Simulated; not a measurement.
# HGeSrGa, r2SCAN: a self-consistent calculation at fixed positions

Program: an electronic-structure code (development build), plane waves with its own PAW datasets. The cell is a known structure type with other elements put in, at an estimated volume, with no exact symmetry. It was generated, and needn't be a real material.

## Input

Lengths are in Å, energies in eV and positions fractional. Keys for the starting density, mixing and convergence are left out.

```yaml
crystal:
  lattice:
    - [2.20758732, 3.73242249, 0.01788773]
    - [-2.1374966, 3.69195461, 0.03594557]
    - [-0.02133059, 0.03671515, 5.16937643]
  atoms:
    - { symbol: H, position: [0.753122, 0.612024, 0.867287] }
    - { symbol: Ge, position: [0.346127, 0.317496, 0.407981] }
    - { symbol: Sr, position: [0.014895, 0.97323, 0.985358] }
    - { symbol: Ga, position: [0.642782, 0.730734, 0.577788] }
kpoints:
  mp_grid: { grid: [5, 5, 4], shift: [0.0, 0.5, 0.0] }
magnetization:
  spin_polarized: false
scf:
  occupations: { method: cold, width: 0.0446 }
  lower_state_search: "off"
hamiltonian:
  pseudopotentials: { kind: paw }
  xc: r2scan
basis:
  ecutwfc: 500
```

## Result

- Free energy: -11665.9270 eV per cell, -2916.4817 eV per atom (its zero depends on the PAW datasets)
- Energy extrapolated to zero smearing: -11665.9270 eV per cell
- Valence electrons: 38
- k-points at the start of the run: 51
- Spin: not polarised

Electrons near each atom are the smooth valence density's integral over a sphere (radii in Å: H 0.66, Ge 1.40, Sr 1.40, Ga 1.40). The spheres may overlap, only waves up to 11 Å⁻¹ are summed, and the values aren't ionic charges.

| Atom | Electrons |
|---|---|
| H 1 | 0.72 |
| Ge 2 | 12.93 |
| Sr 3 | 8.02 |
| Ga 4 | 12.22 |

Long-wave Fourier components of the smooth valence density, as the integral over the cell of the density times exp(-iG·r), in electrons:

| h k l | d, Å | Re | Im |
|---|---|---|---|
| 0 0 1 | 5.169 | -12.4 | -0.07 |
| 1 0 0 | 3.781 | -6.78 | -0.81 |
| 0 1 0 | 3.719 | -0.71 | 1.54 |
| 1 1 0 | 3.711 | -7.52 | 1.96 |
| 1 0 -1 | 3.051 | 22.6 | -0.34 |
| 1 0 1 | 3.051 | 6.08 | 1.29 |
| 0 1 1 | 3.040 | -1.05 | 2.23 |
| 1 1 1 | 3.036 | 22.2 | -1.41 |
| 0 1 -1 | 2.998 | 17.9 | -1.20 |
| 1 1 -1 | 2.994 | 6.04 | -1.05 |
| 0 0 2 | 2.584 | 11.8 | 2.45 |
| 1 -1 0 | 2.172 | 16.9 | 1.34 |
| 2 1 0 | 2.168 | 18.2 | -1.65 |
| 0 1 2 | 2.137 | 12.9 | -0.37 |

This state isn't known to be the ground state.
